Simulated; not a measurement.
# Mn2Se2, r2SCAN0: a self-consistent calculation at fixed positions

Program: an electronic-structure code (development build), plane waves with its own PAW datasets. The cell is strained, with displaced atoms. It was generated, and needn't be a real material.

## Input

Lengths are in Å, energies in eV and positions fractional. Keys for the starting density, mixing and convergence are left out.

```yaml
crystal:
  lattice:
    - [-2.777412, 0.003601, 2.834218]
    - [2.755424, -0.043488, 2.81223]
    - [-0.047089, 5.23507, -0.039887]
  atoms:
    - { symbol: Mn, position: [0.010686, 0.963212, 0.01483], spin: 4.5 }
    - { symbol: Mn, position: [0.490468, 0.474391, 0.520192], spin: -4.5 }
    - { symbol: Se, position: [0.971132, 0.010339, 0.504519] }
    - { symbol: Se, position: [0.534255, 0.524817, 0.995758] }
kpoints:
  mp_grid: { grid: [5, 5, 4], shift: [0, 0, 0] }
magnetization:
  spin_polarized: true
scf:
  occupations: { method: fermi_dirac }
hamiltonian:
  pseudopotentials: { kind: paw }
  xc: r2scan0
basis:
  ecutwfc: 500
```

## Result

- Free energy: -18764.7313 eV per cell, -4691.1828 eV per atom (its zero depends on the PAW datasets)
- Energy extrapolated to zero smearing: -18764.7313 eV per cell
- Valence electrons: 62
- k-points at the start of the run: 51
- Spin: collinear
- Total spin moment of the cell: about 0.0 μB

Electrons near each atom are the smooth valence density's integral over a sphere (radii in Å: Mn 1.40, Se 1.40). The spheres may overlap, only waves up to 11 Å⁻¹ are summed, and the values aren't ionic charges. The spin moments are the program's own, from other spheres that don't overlap.

| Atom | Electrons | Spin moment, μB |
|---|---|---|
| Mn 1 | 13.83 | 4.51 |
| Mn 2 | 13.81 | -4.47 |
| Se 3 | 15.25 | -0.03 |
| Se 4 | 15.27 | 0.03 |

Long-wave Fourier components of the smooth valence density, as its integral over the cell times exp(-iG·r), in electrons:

| h k l | d, Å | Re | Im |
|---|---|---|---|
| 0 0 1 | 5.234 | 0.05 | 1.21 |
| 1 0 0 | 3.967 | 0.08 | 3.54 |
| 0 1 0 | 3.936 | -0.03 | 1.97 |
| 0 1 -1 | 3.181 | -2.30 | 8.97 |
| 1 0 1 | 3.165 | -1.33 | -2.03 |
| 1 0 -1 | 3.158 | -1.10 | 2.63 |
| 0 1 1 | 3.112 | -1.39 | 4.33 |
| 1 1 0 | 2.823 | 39.7 | 1.23 |
| 1 -1 0 | 2.766 | 39.5 | -1.99 |
| 0 0 2 | 2.617 | 38.2 | -4.17 |
| 1 1 -1 | 2.500 | -0.41 | -5.87 |
| 1 1 1 | 2.469 | -0.50 | -4.21 |
| 1 -1 1 | 2.463 | -0.23 | -3.74 |
| 1 -1 -1 | 2.428 | 0.14 | -5.39 |

This state isn't known to be the ground state.
